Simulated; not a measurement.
# O8Cr4Br, r2SCAN: a self-consistent calculation at fixed positions

Program: an electronic-structure code (development build), plane waves with its own PAW datasets. The cell is a crystal's, with a point defect. It was generated, and needn't be a real material.

## Input

Lengths are in Å, energies in eV and positions fractional. Keys for the starting density, mixing and convergence are left out.

```yaml
crystal:
  lattice:
    - [-2.180453, 2.158667, 4.376008]
    - [2.207966, -2.227105, 4.423984]
    - [2.196407, 2.195083, -0.010231]
  atoms:
    - { symbol: O, position: [0.102872, 0.113016, 0.50387] }
    - { symbol: O, position: [0.152901, 0.626821, 0.004745] }
    - { symbol: O, position: [0.62425, 0.114172, 0.019999] }
    - { symbol: O, position: [0.61863, 0.632452, 0.483312] }
    - { symbol: O, position: [0.379264, 0.368284, 0.532407] }
    - { symbol: O, position: [0.366541, 0.856712, 0.027146] }
    - { symbol: O, position: [0.897027, 0.376232, 0.009038] }
    - { symbol: O, position: [0.870142, 0.884621, 0.523467] }
    - { symbol: Cr, position: [0.00329, 0.005455, 0.982165] }
    - { symbol: Cr, position: [0.988034, 0.501585, 0.49695] }
    - { symbol: Cr, position: [0.505258, 0.985762, 0.447462] }
    - { symbol: Cr, position: [0.512763, 0.5028, 0.002031] }
    - { symbol: Br, position: [0.206364, 0.246357, 0.016462] }
kpoints:
  mp_grid: { grid: [4, 4, 6], shift: [0.0, 0.0, 0.0] }
magnetization:
  spin_polarized: false
scf:
  occupations: { method: tetrahedron }
  lower_state_search: "off"
hamiltonian:
  pseudopotentials: { kind: paw }
  xc: r2scan
basis:
  ecutwfc: 500
```

## Result

- Free energy: -20842.3403 eV per cell, -1603.2569 eV per atom (its zero depends on the PAW datasets)
- Valence electrons: 111
- k-points at the start of the run: 52
- Spin: not polarised

Electrons near each atom are the smooth valence density's integral over a sphere (radii in Å: O 0.95, Cr 1.40, Br 1.40). The spheres may overlap, only waves up to 11 Å⁻¹ are summed, and the values aren't ionic charges.

| Atom | Electrons |
|---|---|
| O 1 | 6.27 |
| O 2 | 6.02 |
| O 3 | 6.05 |
| O 4 | 6.05 |
| O 5 | 6.07 |
| O 6 | 6.13 |
| O 7 | 6.40 |
| O 8 | 5.97 |
| Cr 9 | 16.93 |
| Cr 10 | 16.33 |
| Cr 11 | 16.50 |
| Cr 12 | 16.02 |
| Br 13 | 10.44 |

Long-wave Fourier components of the smooth valence density, as its integral over the cell times exp(-iG·r), in electrons:

| h k l | d, Å | Re | Im |
|---|---|---|---|
| 0 1 0 | 5.107 | 0.72 | -3.06 |
| 1 0 0 | 5.034 | 1.35 | -3.50 |
| 1 1 0 | 4.399 | -2.38 | -4.09 |
| 0 0 1 | 3.105 | 3.24 | -3.19 |
| 1 -1 0 | 3.102 | 2.94 | 3.26 |
| 1 2 0 | 2.668 | 1.31 | 3.37 |
| 0 1 -1 | 2.657 | -0.98 | -0.70 |
| 0 1 1 | 2.650 | 0.57 | -4.43 |
| 1 0 -1 | 2.648 | -0.38 | -8.39 |
| 1 0 1 | 2.638 | 0.18 | 0.49 |
| 2 1 0 | 2.636 | -0.26 | -1.94 |
| 0 2 0 | 2.554 | 31.5 | 0.26 |
| 1 1 -1 | 2.545 | 32.9 | -4.63 |
| 1 1 1 | 2.529 | 28.4 | 3.03 |

This state isn't known to be the ground state.
